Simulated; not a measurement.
# Pt4Dy2, r2SCAN: a self-consistent calculation at fixed positions

Program: an electronic-structure code (development build), plane waves with its own PAW datasets. The cell is a known structure type with other elements put in, at an estimated volume. It was generated, and needn't be a real material.

## Input

Lengths are in Å, energies in eV and positions fractional. Keys for the starting density, mixing and convergence are left out.

```yaml
crystal:
  lattice:
    - [0.0, 3.786753, 3.786753]
    - [3.786753, 0.0, 3.786753]
    - [3.786753, 3.786753, 0.0]
  atoms:
    - { symbol: Pt, position: [0.625, 0.625, 0.625] }
    - { symbol: Pt, position: [0.125, 0.625, 0.625] }
    - { symbol: Pt, position: [0.625, 0.625, 0.125] }
    - { symbol: Pt, position: [0.625, 0.125, 0.625] }
    - { symbol: Dy, position: [0.0, 0.0, 0.0] }
    - { symbol: Dy, position: [0.25, 0.25, 0.25] }
kpoints:
  mp_grid: { grid: [4, 4, 4], shift: [0.0, 0.0, 0.0] }
magnetization:
  spin_polarized: false
scf:
  occupations: { method: gaussian, width: 0.0353 }
  lower_state_search: standard
hamiltonian:
  pseudopotentials: { kind: paw }
  xc: r2scan
basis:
  ecutwfc: 500
```

## Result

- Free energy: -71380.7617 eV per cell, -11896.7936 eV per atom (its zero depends on the PAW datasets)
- Energy extrapolated to zero smearing: -71380.7476 eV per cell
- Valence electrons: 112
- k-points at the start of the run: 36 (the crystal's symmetry wasn't imposed)
- Spin: not polarised

Electrons near each atom are the smooth valence density's integral over a sphere (radii in Å: Pt 1.40, Dy 1.40). The spheres may overlap, only waves up to 11 Å⁻¹ are summed, and the values aren't ionic charges.

| Atom | Electrons |
|---|---|
| Pt 1 | 17.25 |
| Pt 2 | 17.25 |
| Pt 3 | 17.25 |
| Pt 4 | 17.26 |
| Dy 5 | 17.89 |
| Dy 6 | 17.89 |

Long-wave Fourier components of the smooth valence density, as its integral over the cell times exp(-iG·r), in electrons:

| h k l | d, Å | Re | Im |
|---|---|---|---|
| 0 0 1 | 4.373 | -4.32 | 4.32 |
| 0 1 0 | 4.373 | -4.32 | 4.32 |
| 1 0 0 | 4.373 | -4.32 | 4.32 |
| 1 1 1 | 4.373 | -4.32 | -4.32 |
| 0 1 -1 | 2.678 | 23.0 | 0.00 |
| 1 0 -1 | 2.678 | 23.0 | 0.00 |
| 1 1 2 | 2.678 | 23.0 | 0.00 |
| 1 2 1 | 2.678 | 23.0 | 0.00 |
| 1 -1 0 | 2.678 | 23.0 | 0.00 |
| 2 1 1 | 2.678 | 23.0 | 0.00 |
| 0 1 2 | 2.284 | 21.2 | 21.2 |
| 0 2 1 | 2.284 | 21.2 | 21.2 |
| 1 0 2 | 2.284 | 21.2 | 21.2 |
| 1 1 -1 | 2.284 | 21.2 | -21.2 |

This state isn't known to be the ground state.
